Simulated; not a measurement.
# Ca2Mn2Bi4, a composed functional: a self-consistent calculation at fixed positions

Program: an electronic-structure code (development build), plane waves with its own PAW datasets. The cell is strained, with displaced atoms. It was generated, and needn't be a real material.

## Input

Lengths are in Å, energies in eV and positions fractional. Keys for the starting density, mixing and convergence are left out.

```yaml
crystal:
  lattice:
    - [4.511032, -0.040071, -0.01161]
    - [-0.040071, 4.51828, 0.046165]
    - [-0.028586, 0.113669, 10.973003]
  atoms:
    - { symbol: Ca, position: [0.015292, 0.519521, 0.731331] }
    - { symbol: Ca, position: [0.539924, 0.002081, 0.290826] }
    - { symbol: Mn, position: [0.029726, 0.998011, 0.98848] }
    - { symbol: Mn, position: [0.470674, 0.477705, 0.001457] }
    - { symbol: Bi, position: [0.040896, 0.976351, 0.51059] }
    - { symbol: Bi, position: [0.486234, 0.493084, 0.53251] }
    - { symbol: Bi, position: [0.019982, 0.489232, 0.161854] }
    - { symbol: Bi, position: [0.46084, 0.991278, 0.858625] }
kpoints:
  mp_grid: { grid: [4, 4, 2], shift: [0.5, 0.0, 0.0] }
magnetization:
  spin_polarized: false
scf:
  occupations: { method: methfessel_paxton, width: 0.0652 }
  lower_state_search: "off"
hamiltonian:
  pseudopotentials: { kind: paw }
  xc: { exchange: r2scan, correlation: pbe }
basis:
  ecutwfc: 500
```

## Result

- Free energy: -61085.0366 eV per cell, -7635.6296 eV per atom (its zero depends on the PAW datasets)
- Energy extrapolated to zero smearing: -61085.0366 eV per cell
- Valence electrons: 110
- k-points at the start of the run: 16
- Spin: not polarised

Electrons near each atom are the smooth valence density's integral over a sphere (radii in Å: Ca 1.40, Mn 1.40, Bi 1.40). The spheres may overlap, only waves up to 11 Å⁻¹ are summed, and the values aren't ionic charges.

| Atom | Electrons |
|---|---|
| Ca 1 | 8.41 |
| Ca 2 | 8.31 |
| Mn 3 | 14.24 |
| Mn 4 | 14.17 |
| Bi 5 | 12.94 |
| Bi 6 | 12.95 |
| Bi 7 | 12.92 |
| Bi 8 | 13.07 |

Long-wave Fourier components of the smooth valence density, as its integral over the cell times exp(-iG·r), in electrons:

| h k l | d, Å | Re | Im |
|---|---|---|---|
| 0 0 1 | 10.971 | 13.9 | 3.93 |
| 0 0 2 | 5.486 | 27.0 | -1.68 |
| 0 1 0 | 4.517 | 0.00 | 0.20 |
| 1 0 0 | 4.511 | 0.18 | -11.4 |
| 0 1 1 | 4.207 | -1.92 | 0.29 |
| 1 0 -1 | 4.179 | -3.73 | 0.27 |
| 1 0 1 | 4.165 | 3.76 | -7.55 |
| 0 1 -1 | 4.147 | 2.20 | -5.80 |
| 0 0 3 | 3.657 | -5.38 | 11.5 |
| 0 1 2 | 3.523 | 2.59 | 25.2 |
| 1 0 -2 | 3.492 | -2.69 | 9.92 |
| 1 0 2 | 3.476 | -2.83 | -23.9 |
| 0 1 -2 | 3.452 | 4.20 | -26.7 |
| 1 -1 0 | 3.220 | 9.58 | -3.43 |

This state isn't known to be the ground state.
